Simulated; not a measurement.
# FePtSb, RPBE: a self-consistent calculation at fixed positions

Program: an electronic-structure code (development build), plane waves with its own PAW datasets. The cell is a known structure type with other elements put in, then strained and with its atoms displaced. It was generated, and needn't be a real material.

## Input

Lengths are in Å, energies in eV and positions fractional. Keys for the starting density, mixing and convergence are left out.

```yaml
crystal:
  lattice:
    - [0.016478, 3.049009, 3.036603]
    - [3.026329, 0.058827, 2.994254]
    - [3.040647, 3.020979, 0.044508]
  atoms:
    - { symbol: Fe, position: [0.277823, 0.280424, 0.25324] }
    - { symbol: Pt, position: [0.513019, 0.484637, 0.457243] }
    - { symbol: Sb, position: [0.070459, 0.077502, 0.90449] }
kpoints:
  mp_grid: { grid: [5, 5, 5], shift: [0.5, 0.0, 0.0] }
magnetization:
  spin_polarized: false
scf:
  occupations: { method: cold, width: 0.2821 }
  lower_state_search: "off"
hamiltonian:
  pseudopotentials: { kind: paw }
  xc: rpbe
basis:
  ecutwfc: 420
```

## Result

- Free energy: -23513.8171 eV per cell, -7837.9390 eV per atom (its zero depends on the PAW datasets)
- Energy extrapolated to zero smearing: -23513.8238 eV per cell
- Valence electrons: 49
- k-points at the start of the run: 63
- Spin: not polarised

Electrons near each atom are the smooth valence density's integral over a sphere (radii in Å: Fe 1.40, Pt 1.40, Sb 1.40). The spheres may overlap, only waves up to 11 Å⁻¹ are summed, and the values aren't ionic charges.

| Atom | Electrons |
|---|---|
| Fe 1 | 16.23 |
| Pt 2 | 17.12 |
| Sb 3 | 13.35 |

Long-wave Fourier components of the smooth valence density, as its integral over the cell times exp(-iG·r), in electrons:

| h k l | d, Å | Re | Im |
|---|---|---|---|
| 1 1 1 | 3.519 | 2.27 | 4.84 |
| 1 0 0 | 3.494 | -5.42 | -15.5 |
| 0 0 1 | 3.450 | -3.95 | -10.0 |
| 0 1 0 | 3.428 | -5.73 | -17.8 |
| 0 1 1 | 3.025 | 7.78 | 7.41 |
| 1 0 1 | 3.005 | 8.14 | 5.69 |
| 1 1 0 | 2.992 | 5.38 | -2.74 |
| 2 1 1 | 2.151 | 19.3 | -7.79 |
| 1 1 2 | 2.143 | 20.3 | 1.87 |
| 1 2 1 | 2.128 | 18.3 | -6.82 |
| 1 0 -1 | 2.127 | 18.5 | -9.15 |
| 1 -1 0 | 2.121 | 22.1 | -0.82 |
| 0 1 -1 | 2.090 | 18.1 | -8.05 |
| 2 1 2 | 1.832 | -3.93 | -9.74 |

This state isn't known to be the ground state.
